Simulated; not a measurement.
# Lu4I4Br4S, a composed functional: a self-consistent calculation at fixed positions

Program: an electronic-structure code (development build), plane waves with its own PAW datasets. The cell is a crystal's, with a point defect. It was generated, and needn't be a real material.

## Input

Lengths are in Å, energies in eV and positions fractional. Keys for the starting density, mixing and convergence are left out.

```yaml
crystal:
  lattice:
    - [8.369378, -0.038517, -0.045397]
    - [-0.021808, 4.693669, -0.008839]
    - [-0.053133, -0.018272, 9.836542]
  atoms:
    - { symbol: Lu, position: [0.729429, 0.758764, 0.37386] }
    - { symbol: Lu, position: [0.775376, 0.254711, 0.871445] }
    - { symbol: Lu, position: [0.225438, 0.753589, 0.128464] }
    - { symbol: Lu, position: [0.274011, 0.247202, 0.629093] }
    - { symbol: I, position: [0.024645, 0.254019, 0.333267] }
    - { symbol: I, position: [0.47307, 0.731566, 0.832371] }
    - { symbol: I, position: [0.523199, 0.24047, 0.169975] }
    - { symbol: I, position: [0.975604, 0.747943, 0.670064] }
    - { symbol: Br, position: [0.647665, 0.24343, 0.558517] }
    - { symbol: Br, position: [0.860525, 0.74766, 0.063057] }
    - { symbol: Br, position: [0.146539, 0.248916, 0.937649] }
    - { symbol: Br, position: [0.358673, 0.742352, 0.437926] }
    - { symbol: S, position: [0.434265, 0.194982, 0.376608] }
kpoints:
  mp_grid: { grid: [2, 4, 2], shift: [0.5, 0.5, 0.5] }
magnetization:
  spin_polarized: false
scf:
  occupations: { method: fermi_dirac }
  lower_state_search: "off"
hamiltonian:
  pseudopotentials: { kind: paw }
  xc: { exchange: pbe, correlation: pbe }
basis:
  ecutwfc: 420
```

## Result

- Free energy: -101021.3685 eV per cell, -7770.8745 eV per atom (its zero depends on the PAW datasets)
- Energy extrapolated to zero smearing: -101021.2150 eV per cell
- Valence electrons: 202
- k-points at the start of the run: 8
- Spin: not polarised

Electrons near each atom are the smooth valence density's integral over a sphere (radii in Å: Lu 1.40, I 1.40, Br 1.40, S 1.32). The spheres may overlap, only waves up to 11 Å⁻¹ are summed, and the values aren't ionic charges.

| Atom | Electrons |
|---|---|
| Lu 1 | 22.61 |
| Lu 2 | 22.59 |
| Lu 3 | 22.59 |
| Lu 4 | 22.65 |
| I 5 | 15.07 |
| I 6 | 15.06 |
| I 7 | 15.26 |
| I 8 | 15.07 |
| Br 9 | 6.15 |
| Br 10 | 6.08 |
| Br 11 | 6.08 |
| Br 12 | 6.25 |
| S 13 | 5.84 |

Long-wave Fourier components of the smooth valence density, as its integral over the cell times exp(-iG·r), in electrons:

| h k l | d, Å | Re | Im |
|---|---|---|---|
| 0 0 1 | 9.836 | -4.33 | -3.69 |
| 1 0 0 | 8.369 | -4.09 | -2.53 |
| 1 0 -1 | 6.408 | -1.91 | -2.60 |
| 1 0 1 | 6.340 | -4.53 | 3.91 |
| 0 0 2 | 4.918 | -17.1 | 5.07 |
| 0 1 0 | 4.694 | 1.45 | -4.20 |
| 1 0 -2 | 4.260 | 60.6 | 4.11 |
| 0 1 -1 | 4.242 | -19.4 | 6.78 |
| 0 1 1 | 4.230 | 15.0 | -1.00 |
| 1 0 2 | 4.220 | -61.0 | -2.56 |
| 2 0 0 | 4.184 | -29.2 | 4.64 |
| 1 -1 0 | 4.110 | 0.25 | -3.96 |
| 1 1 0 | 4.077 | -2.62 | 3.60 |
| 2 0 -1 | 3.866 | 20.2 | 0.15 |

This state isn't known to be the ground state.
